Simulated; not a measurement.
# I6Cs2Pt, r2SCAN: a self-consistent calculation at fixed positions

Program: an electronic-structure code (development build), plane waves with its own PAW datasets. The cell is strained, with displaced atoms. It was generated, and needn't be a real material.

## Input

Lengths are in Å, energies in eV and positions fractional. Keys for the starting density, mixing and convergence are left out.

```yaml
crystal:
  lattice:
    - [0.091316, 5.478744, 5.463596]
    - [5.645403, -0.075651, 5.630563]
    - [5.480745, 5.481052, 0.089007]
  atoms:
    - { symbol: I, position: [0.771974, 0.262013, 0.201339] }
    - { symbol: I, position: [0.233037, 0.768011, 0.180022] }
    - { symbol: I, position: [0.251786, 0.729921, 0.787752] }
    - { symbol: I, position: [0.740766, 0.225205, 0.774642] }
    - { symbol: I, position: [0.239502, 0.223901, 0.768621] }
    - { symbol: I, position: [0.761428, 0.758333, 0.229947] }
    - { symbol: Cs, position: [0.249657, 0.269922, 0.23964] }
    - { symbol: Cs, position: [0.751345, 0.715348, 0.764554] }
    - { symbol: Pt, position: [0.97945, 0.024753, 0.993245] }
kpoints:
  mp_grid: { grid: [3, 3, 3], shift: [0.5, 0.5, 0.0] }
magnetization:
  spin_polarized: false
scf:
  occupations: { method: fermi_dirac }
  lower_state_search: "off"
hamiltonian:
  pseudopotentials: { kind: paw }
  xc: r2scan
basis:
  ecutwfc: 500
```

## Result

- Free energy: -69083.3434 eV per cell, -7675.9270 eV per atom (its zero depends on the PAW datasets)
- Energy extrapolated to zero smearing: -69083.3330 eV per cell
- Valence electrons: 138
- k-points at the start of the run: 14
- Spin: not polarised

Electrons near each atom are the smooth valence density's integral over a sphere (radii in Å: I 1.40, Cs 1.40, Pt 1.40). The spheres may overlap, only waves up to 11 Å⁻¹ are summed, and the values aren't ionic charges.

| Atom | Electrons |
|---|---|
| I 1 | 15.22 |
| I 2 | 15.25 |
| I 3 | 15.12 |
| I 4 | 15.20 |
| I 5 | 15.18 |
| I 6 | 15.14 |
| Cs 7 | 6.70 |
| Cs 8 | 6.70 |
| Pt 9 | 17.35 |

Long-wave Fourier components of the smooth valence density, as the integral over the cell of the density times exp(-iG·r), in electrons:

| h k l | d, Å | Re | Im |
|---|---|---|---|
| 0 1 0 | 6.522 | 17.7 | -2.32 |
| 1 1 1 | 6.404 | 27.3 | 1.75 |
| 0 0 1 | 6.267 | 37.0 | 2.18 |
| 1 0 0 | 6.263 | 20.4 | 1.94 |
| 1 0 1 | 5.517 | 32.5 | -4.31 |
| 0 1 1 | 5.513 | 30.9 | 2.46 |
| 1 1 0 | 5.498 | 31.1 | -0.88 |
| 1 2 1 | 3.986 | -3.34 | 2.27 |
| 1 -1 0 | 3.925 | -2.84 | 2.83 |
| 0 1 -1 | 3.921 | -1.67 | -0.81 |
| 1 1 2 | 3.875 | 3.44 | -6.21 |
| 2 1 1 | 3.868 | -0.88 | -9.04 |
| 1 0 -1 | 3.806 | -1.72 | 2.49 |
| 0 2 1 | 3.383 | 13.5 | -2.98 |

This state isn't known to be the ground state.
